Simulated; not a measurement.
# Ca2Ni2C2, r2SCAN: a self-consistent calculation at fixed positions

Program: an electronic-structure code (development build), plane waves with its own PAW datasets. The cell is a known structure type with other elements put in, then strained and with its atoms displaced. It was generated, and needn't be a real material.

## Input

Lengths are in Å, energies in eV and positions fractional. Keys for the starting density, mixing and convergence are left out.

```yaml
crystal:
  lattice:
    - [3.415887, -0.008943, -0.001161]
    - [-0.008943, 3.417203, 0.002037]
    - [-0.002273, 0.003987, 6.699755]
  atoms:
    - { symbol: Ca, position: [0.989939, 0.975149, 0.253373] }
    - { symbol: Ca, position: [0.014816, 0.983587, 0.758771] }
    - { symbol: Ni, position: [0.489685, 0.521625, 0.015777] }
    - { symbol: Ni, position: [0.510771, 0.495507, 0.493003] }
    - { symbol: C, position: [0.017623, 0.494578, 0.000162] }
    - { symbol: C, position: [0.521241, 0.006276, 0.496661] }
kpoints:
  mp_grid: { grid: [5, 5, 3], shift: [0.0, 0.0, 0.0] }
magnetization:
  spin_polarized: false
scf:
  occupations: { method: gaussian, width: 0.0293 }
  lower_state_search: "off"
hamiltonian:
  pseudopotentials: { kind: paw }
  xc: r2scan
basis:
  ecutwfc: 500
```

## Result

- Free energy: -15835.9007 eV per cell, -2639.3168 eV per atom (its zero depends on the PAW datasets)
- Energy extrapolated to zero smearing: -15835.8994 eV per cell
- Valence electrons: 64
- k-points at the start of the run: 38
- Spin: not polarised

Electrons near each atom are the smooth valence density's integral over a sphere (radii in Å: Ca 1.40, Ni 1.38, C 1.06). The spheres may overlap, only waves up to 11 Å⁻¹ are summed, and the values aren't ionic charges.

| Atom | Electrons |
|---|---|
| Ca 1 | 8.82 |
| Ca 2 | 8.78 |
| Ni 3 | 18.80 |
| Ni 4 | 18.78 |
| C 5 | 4.31 |
| C 6 | 4.26 |

Long-wave Fourier components of the smooth valence density, as its integral over the cell times exp(-iG·r), in electrons:

| h k l | d, Å | Re | Im |
|---|---|---|---|
| 0 0 1 | 6.700 | 0.22 | -2.53 |
| 0 1 0 | 3.417 | -16.3 | 2.98 |
| 1 0 0 | 3.416 | -16.3 | -0.10 |
| 0 0 2 | 3.350 | 21.3 | -0.51 |
| 0 1 1 | 3.046 | -4.10 | 4.19 |
| 1 0 -1 | 3.044 | 4.30 | -4.45 |
| 0 1 -1 | 3.043 | -5.03 | 0.38 |
| 1 0 1 | 3.042 | 5.99 | -0.51 |
| 1 -1 0 | 2.422 | 29.4 | 0.35 |
| 1 1 0 | 2.409 | 29.5 | 0.19 |
| 0 1 2 | 2.394 | -32.2 | 1.99 |
| 1 0 -2 | 2.393 | -32.3 | -1.69 |
| 1 0 2 | 2.391 | -32.7 | 2.10 |
| 0 1 -2 | 2.391 | -32.7 | -2.07 |

This state isn't known to be the ground state.
